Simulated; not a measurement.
# Rh2Bi2, PBE: a self-consistent calculation at fixed positions

Program: an electronic-structure code (development build), plane waves with its own PAW datasets. The cell is a crystal's, with a point defect. It was generated, and needn't be a real material.

## Input

Lengths are in Å, energies in eV and positions fractional. Keys for the starting density, mixing and convergence are left out.

```yaml
crystal:
  lattice:
    - [-0.000786, 4.576955, -0.00208]
    - [4.577085, -0.000786, 0.000525]
    - [2.287492, 2.290688, -5.733253]
  atoms:
    - { symbol: Rh, position: [0.756649, 0.260215, 0.499352] }
    - { symbol: Rh, position: [0.247822, 0.737573, 0.501074] }
    - { symbol: Bi, position: [0.38472, 0.379735, 0.241326] }
    - { symbol: Bi, position: [0.631278, 0.619653, 0.754054] }
kpoints:
  mp_grid: { grid: [4, 4, 3], shift: [0.0, 0.0, 0.0] }
magnetization:
  spin_polarized: false
scf:
  occupations: { method: fermi_dirac }
  lower_state_search: "off"
hamiltonian:
  pseudopotentials: { kind: paw }
  xc: pbe
basis:
  ecutwfc: 420
```

## Result

- Free energy: -37597.8821 eV per cell, -9399.4705 eV per atom (its zero depends on the PAW datasets)
- Energy extrapolated to zero smearing: -37597.8413 eV per cell
- Valence electrons: 64
- k-points at the start of the run: 26
- Spin: not polarised

Electrons near each atom are the smooth valence density's integral over a sphere (radii in Å: Rh 1.40, Bi 1.40). The spheres may overlap, only waves up to 11 Å⁻¹ are summed, and the values aren't ionic charges.

| Atom | Electrons |
|---|---|
| Rh 1 | 16.13 |
| Rh 2 | 16.13 |
| Bi 3 | 12.97 |
| Bi 4 | 12.98 |

Long-wave Fourier components of the smooth valence density, as its integral over the cell times exp(-iG·r), in electrons:

| h k l | d, Å | Re | Im |
|---|---|---|---|
| 0 0 1 | 5.732 | -28.8 | 0.05 |
| 1 0 1 | 4.252 | -15.9 | 0.55 |
| 0 1 0 | 4.251 | -17.2 | -0.04 |
| 0 1 1 | 4.250 | -13.2 | -0.24 |
| 1 0 0 | 4.249 | -14.2 | 0.74 |
| 1 -1 0 | 3.237 | -5.72 | -0.42 |
| 1 1 1 | 3.236 | -5.62 | -0.39 |
| 1 0 2 | 2.935 | 10.4 | -0.22 |
| 0 1 -1 | 2.934 | 11.7 | -0.11 |
| 0 1 2 | 2.933 | 9.02 | 0.31 |
| 1 0 -1 | 2.932 | 9.55 | -0.66 |
| 0 0 2 | 2.866 | 5.52 | -0.49 |
| 1 -1 1 | 2.820 | 21.2 | -0.48 |
| 1 1 2 | 2.818 | 20.8 | -0.21 |

This state isn't known to be the ground state.
